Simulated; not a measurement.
# In2Si2O7, BLYP: a self-consistent calculation at fixed positions

Program: an electronic-structure code (development build), plane waves with its own PAW datasets. The cell is a slab in vacuum. It was generated, and needn't be a real material.

## Input

Lengths are in Å, energies in eV and positions fractional. Keys for the starting density, mixing and convergence are left out.

```yaml
crystal:
  lattice:
    - [4.827956, 0.0, 0.0]
    - [0.769312, 5.527397, 0.0]
    - [0.0, 0.0, 21.47091072]
  atoms:
    - { symbol: In, position: [0.075763, 0.120949, 0.51242575] }
    - { symbol: In, position: [0.985604, 0.621747, 0.41916576] }
    - { symbol: Si, position: [0.594028, 0.211226, 0.39588447] }
    - { symbol: Si, position: [0.520147, 0.609529, 0.53027469] }
    - { symbol: O, position: [0.648466, 0.774757, 0.58142994] }
    - { symbol: O, position: [0.302883, 0.340537, 0.43049647] }
    - { symbol: O, position: [0.791714, 0.494209, 0.49065239] }
    - { symbol: O, position: [0.949752, 0.113655, 0.60411554] }
    - { symbol: O, position: [0.328532, 0.809142, 0.48960241] }
    - { symbol: O, position: [0.31269, 0.401826, 0.576065] }
    - { symbol: O, position: [0.813425, 0.014619, 0.43397467] }
kpoints:
  mp_grid: { grid: [4, 3, 1], shift: [0.0, 0.0, 0.0] }
magnetization:
  spin_polarized: false
scf:
  occupations: { method: gaussian, width: 0.1352 }
  lower_state_search: "off"
hamiltonian:
  pseudopotentials: { kind: paw }
  xc: blyp
efield:
  axis: 3
  dipole_correction: true
  amplitude: -0.108
basis:
  ecutwfc: 420
```

## Result

- Free energy: -16485.1423 eV per cell, -1498.6493 eV per atom (its zero depends on the PAW datasets)
- Energy extrapolated to zero smearing: -16485.0924 eV per cell
- Valence electrons: 76
- k-points at the start of the run: 7
- Spin: not polarised

Electrons near each atom are the smooth valence density's integral over a sphere (radii in Å: In 1.40, Si 1.40, O 0.95). The spheres may overlap, only waves up to 11 Å⁻¹ are summed, and the values aren't ionic charges.

| Atom | Electrons |
|---|---|
| In 1 | 11.47 |
| In 2 | 11.55 |
| Si 3 | 4.74 |
| Si 4 | 6.58 |
| O 5 | 5.56 |
| O 6 | 5.79 |
| O 7 | 5.88 |
| O 8 | 5.24 |
| O 9 | 5.84 |
| O 10 | 5.40 |
| O 11 | 5.78 |

Long-wave Fourier components of the smooth valence density, as its integral over the cell times exp(-iG·r), in electrons:

| h k l | d, Å | Re | Im |
|---|---|---|---|
| 0 0 1 | 21.471 | -68.8 | -3.02 |
| 0 0 2 | 10.736 | 50.0 | 5.23 |
| 0 0 3 | 7.157 | -26.2 | -6.36 |
| 0 1 0 | 5.527 | -1.85 | -2.42 |
| 0 0 4 | 5.368 | 4.94 | 6.69 |
| 0 1 1 | 5.353 | 2.91 | 5.54 |
| 0 1 -1 | 5.353 | 0.28 | -1.78 |
| 0 1 2 | 4.914 | -3.15 | -6.52 |
| 0 1 -2 | 4.914 | 1.55 | 5.17 |
| 1 0 0 | 4.782 | 13.7 | -0.70 |
| 1 0 1 | 4.668 | -11.8 | -1.47 |
| 1 0 -1 | 4.668 | -12.9 | 4.27 |
| 0 1 3 | 4.375 | 2.20 | 5.50 |
| 0 1 -3 | 4.375 | -3.39 | -6.07 |

This state isn't known to be the ground state.
